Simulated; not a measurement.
# Co2N4C2, PBE: a self-consistent calculation at fixed positions

Program: an electronic-structure code (development build), plane waves with its own PAW datasets. The cell is strained, with displaced atoms. It was generated, and needn't be a real material.

## Input

Lengths are in Å, energies in eV and positions fractional. Keys for the starting density, mixing and convergence are left out.

```yaml
crystal:
  lattice:
    - [1.60383, 2.841946, -0.002612]
    - [-1.592148, 2.835202, -0.024593]
    - [0.064242, -0.045906, 9.588842]
  atoms:
    - { symbol: Co, position: [0.982938, 0.006368, 0.497328], spin: 3, spin_axis: [0.0067, -0.00479, 0.99997] }
    - { symbol: Co, position: [0.022954, 0.000617, 0.998146], spin: -3, spin_axis: [0.0067, -0.00479, 0.99997] }
    - { symbol: "N", position: [0.661799, 0.684715, 0.382071] }
    - { symbol: "N", position: [0.325318, 0.33761, 0.878239] }
    - { symbol: "N", position: [0.668383, 0.666842, 0.12014] }
    - { symbol: "N", position: [0.343836, 0.326668, 0.619577] }
    - { symbol: C, position: [0.669481, 0.661362, 0.247429] }
    - { symbol: C, position: [0.328698, 0.339864, 0.750343] }
kpoints:
  mp_grid: { grid: [6, 6, 2], shift: [0.5, 0.0, 0.0] }
magnetization:
  noncollinear: true
  spin_orbit: false
scf:
  occupations: { method: gaussian, width: 0.0437 }
hamiltonian:
  pseudopotentials: { kind: paw }
  xc: pbe
basis:
  ecutwfc: 420
```

## Result

- Free energy: -12287.2341 eV per cell, -1535.9043 eV per atom (its zero depends on the PAW datasets)
- Energy extrapolated to zero smearing: -12287.2338 eV per cell
- Valence electrons: 62
- k-points at the start of the run: 36
- Spin: spinor wavefunctions
- Total spin moment of the cell: about (0.0, 0.0, 0.0) μB

Electrons near each atom are the smooth valence density's integral over a sphere (radii in Å: Co 1.39, N 1.02, C 1.06). The spheres may overlap, only waves up to 11 Å⁻¹ are summed, and the values aren't ionic charges. The spin moments are the program's own, under a smooth weight round each atom that overlaps its neighbours', so an atom can show some of a neighbour's spin and they needn't add up to the total.

| Atom | Electrons | Spin moment (x, y, z), μB |
|---|---|---|
| Co 1 | 16.32 | 0.01, -0.01, 2.24 |
| Co 2 | 16.30 | -0.01, 0.01, -2.24 |
| N 3 | 5.21 | 0.00, 0.00, 0.15 |
| N 4 | 5.34 | 0.00, 0.00, -0.14 |
| N 5 | 5.35 | 0.00, 0.00, -0.13 |
| N 6 | 5.28 | 0.00, 0.00, 0.12 |
| C 7 | 5.04 | 0.00, 0.00, 0.01 |
| C 8 | 5.14 | 0.00, 0.00, 0.00 |

Long-wave Fourier components of the smooth valence density, as the integral over the cell of the density times exp(-iG·r), in electrons:

| h k l | d, Å | Re | Im |
|---|---|---|---|
| 0 0 1 | 9.588 | -0.03 | -0.01 |
| 0 0 2 | 4.794 | 24.6 | 0.76 |
| 0 0 3 | 3.196 | -0.34 | -0.34 |
| 1 1 0 | 2.838 | 15.4 | -0.81 |
| 1 0 0 | 2.790 | 15.5 | -0.47 |
| 0 1 0 | 2.780 | 15.9 | -0.39 |
| 1 1 -1 | 2.729 | 10.6 | -2.81 |
| 1 1 1 | 2.715 | -10.6 | -2.66 |
| 1 0 1 | 2.684 | 10.9 | -3.08 |
| 0 1 -1 | 2.682 | -10.9 | 0.70 |
| 1 0 -1 | 2.674 | -10.3 | -2.96 |
| 0 1 1 | 2.658 | 10.1 | 0.12 |
| 1 1 -2 | 2.453 | 23.5 | -1.37 |
| 1 1 2 | 2.432 | 23.1 | -0.61 |

This state isn't known to be the ground state.
